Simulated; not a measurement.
# NaBeZr2F11, r2SCAN: a self-consistent calculation at fixed positions

Program: an electronic-structure code (development build), plane waves with its own PAW datasets. The cell is a known structure type with other elements put in, at an estimated volume. It was generated, and needn't be a real material.

## Input

Lengths are in Å, energies in eV and positions fractional. Keys for the starting density, mixing and convergence are left out.

```yaml
crystal:
  lattice:
    - [4.54112, 3.36941, 0.0]
    - [4.54112, -3.36941, 0.0]
    - [3.41416, 0.0, -6.932382]
  atoms:
    - { symbol: Na, position: [0.0, 0.0, 0.0] }
    - { symbol: Be, position: [0.0, 0.0, 0.5] }
    - { symbol: Zr, position: [0.50168, 0.50168, 0.76714] }
    - { symbol: Zr, position: [0.49832, 0.49832, 0.23286] }
    - { symbol: F, position: [0.5, 0.5, 0.5] }
    - { symbol: F, position: [0.331, 0.669, 0.0] }
    - { symbol: F, position: [0.669, 0.331, 0.0] }
    - { symbol: F, position: [0.2537, 0.2537, 0.3511] }
    - { symbol: F, position: [0.7463, 0.7463, 0.6489] }
    - { symbol: F, position: [0.2652, 0.2652, 0.8918] }
    - { symbol: F, position: [0.7348, 0.7348, 0.1082] }
    - { symbol: F, position: [0.222, 0.8012, 0.6926] }
    - { symbol: F, position: [0.1988, 0.778, 0.3074] }
    - { symbol: F, position: [0.778, 0.1988, 0.3074] }
    - { symbol: F, position: [0.8012, 0.222, 0.6926] }
kpoints:
  mp_grid: { grid: [4, 4, 3], shift: [0.5, 0.5, 0.5] }
magnetization:
  spin_polarized: false
scf:
  occupations: { method: fermi_dirac }
  lower_state_search: "off"
hamiltonian:
  pseudopotentials: { kind: paw }
  xc: r2scan
basis:
  ecutwfc: 500
```

## Result

- Free energy: -18901.4391 eV per cell, -1260.0959 eV per atom (its zero depends on the PAW datasets)
- Energy extrapolated to zero smearing: -18901.4391 eV per cell
- Valence electrons: 112
- k-points at the start of the run: 16
- Spin: not polarised

Electrons near each atom are the smooth valence density's integral over a sphere (radii in Å: Na 1.40, Be 1.31, Zr 1.40, F 0.96). The spheres may overlap, only waves up to 11 Å⁻¹ are summed, and the values aren't ionic charges.

| Atom | Electrons |
|---|---|
| Na 1 | 8.41 |
| Be 2 | 1.11 |
| Zr 3 | 10.49 |
| Zr 4 | 10.49 |
| F 5 | 6.81 |
| F 6 | 6.81 |
| F 7 | 6.81 |
| F 8 | 6.76 |
| F 9 | 6.76 |
| F 10 | 6.78 |
| F 11 | 6.78 |
| F 12 | 6.76 |
| F 13 | 6.76 |
| F 14 | 6.76 |
| F 15 | 6.76 |

Long-wave Fourier components of the smooth valence density, as its integral over the cell times exp(-iG·r), in electrons:

| h k l | d, Å | Re | Im |
|---|---|---|---|
| 0 0 1 | 6.932 | 8.83 | 0.00 |
| 0 1 0 | 5.193 | -16.8 | 0.00 |
| 1 0 0 | 5.193 | -16.8 | 0.00 |
| 0 1 1 | 4.865 | 0.20 | 0.00 |
| 1 0 1 | 4.865 | 0.20 | 0.00 |
| 1 1 1 | 4.482 | 6.58 | 0.00 |
| 1 1 0 | 4.074 | 41.5 | 0.00 |
| 0 1 -1 | 3.688 | 4.44 | 0.00 |
| 1 0 -1 | 3.688 | 4.44 | 0.00 |
| 1 1 2 | 3.516 | -9.43 | 0.00 |
| 0 0 2 | 3.466 | -6.61 | 0.00 |
| 1 -1 0 | 3.369 | 22.7 | 0.00 |
| 0 1 2 | 3.352 | 26.1 | 0.00 |
| 1 0 2 | 3.352 | 26.1 | 0.00 |

This state isn't known to be the ground state.
